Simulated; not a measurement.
# S2Au4, r2SCAN: a self-consistent calculation at fixed positions

Program: an electronic-structure code (development build), plane waves with its own PAW datasets. The cell is strained, with displaced atoms. It was generated, and needn't be a real material.

## Input

Lengths are in Å, energies in eV and positions fractional. Keys for the starting density, mixing and convergence are left out.

```yaml
crystal:
  lattice:
    - [5.055522, 0.009906, -0.027256]
    - [0.009906, 5.031664, 0.008964]
    - [-0.027256, 0.008964, 5.014067]
  atoms:
    - { symbol: S, position: [0.013738, 0.99529, 0.993625] }
    - { symbol: S, position: [0.485138, 0.492337, 0.509265] }
    - { symbol: Au, position: [0.250331, 0.238715, 0.252215] }
    - { symbol: Au, position: [0.257545, 0.735637, 0.752457] }
    - { symbol: Au, position: [0.747316, 0.756236, 0.245715] }
    - { symbol: Au, position: [0.756624, 0.247547, 0.749832] }
kpoints:
  mp_grid: { grid: [4, 4, 4], shift: [0.5, 0.0, 0.5] }
magnetization:
  spin_polarized: false
scf:
  occupations: { method: fermi_dirac }
  lower_state_search: "off"
hamiltonian:
  pseudopotentials: { kind: paw }
  xc: r2scan
basis:
  ecutwfc: 500
```

## Result

- Free energy: -54465.2508 eV per cell, -9077.5418 eV per atom (its zero depends on the PAW datasets)
- Energy extrapolated to zero smearing: -54465.2508 eV per cell
- Valence electrons: 88
- k-points at the start of the run: 32
- Spin: not polarised

Electrons near each atom are the smooth valence density's integral over a sphere (radii in Å: S 1.32, Au 1.40). The spheres may overlap, only waves up to 11 Å⁻¹ are summed, and the values aren't ionic charges.

| Atom | Electrons |
|---|---|
| S 1 | 6.29 |
| S 2 | 6.30 |
| Au 3 | 18.22 |
| Au 4 | 18.29 |
| Au 5 | 18.03 |
| Au 6 | 18.16 |

Long-wave Fourier components of the smooth valence density, as the integral over the cell of the density times exp(-iG·r), in electrons:

| h k l | d, Å | Re | Im |
|---|---|---|---|
| 1 0 0 | 5.055 | -0.39 | -0.77 |
| 0 1 0 | 5.032 | 0.56 | -0.11 |
| 0 0 1 | 5.014 | 0.43 | 0.42 |
| 1 0 -1 | 3.579 | 6.44 | 0.25 |
| 1 1 0 | 3.573 | 6.47 | -0.12 |
| 1 -1 0 | 3.559 | 6.54 | 2.15 |
| 0 1 1 | 3.558 | 6.52 | -1.52 |
| 0 1 -1 | 3.545 | 6.31 | 3.53 |
| 1 0 1 | 3.541 | 6.39 | 0.46 |
| 1 1 -1 | 2.917 | 0.75 | -46.4 |
| 1 -1 -1 | 2.916 | 2.42 | 45.0 |
| 1 1 1 | 2.903 | -0.71 | 45.3 |
| 1 -1 1 | 2.888 | -2.42 | -45.3 |
| 2 0 0 | 2.528 | -35.8 | 1.50 |

This state isn't known to be the ground state.
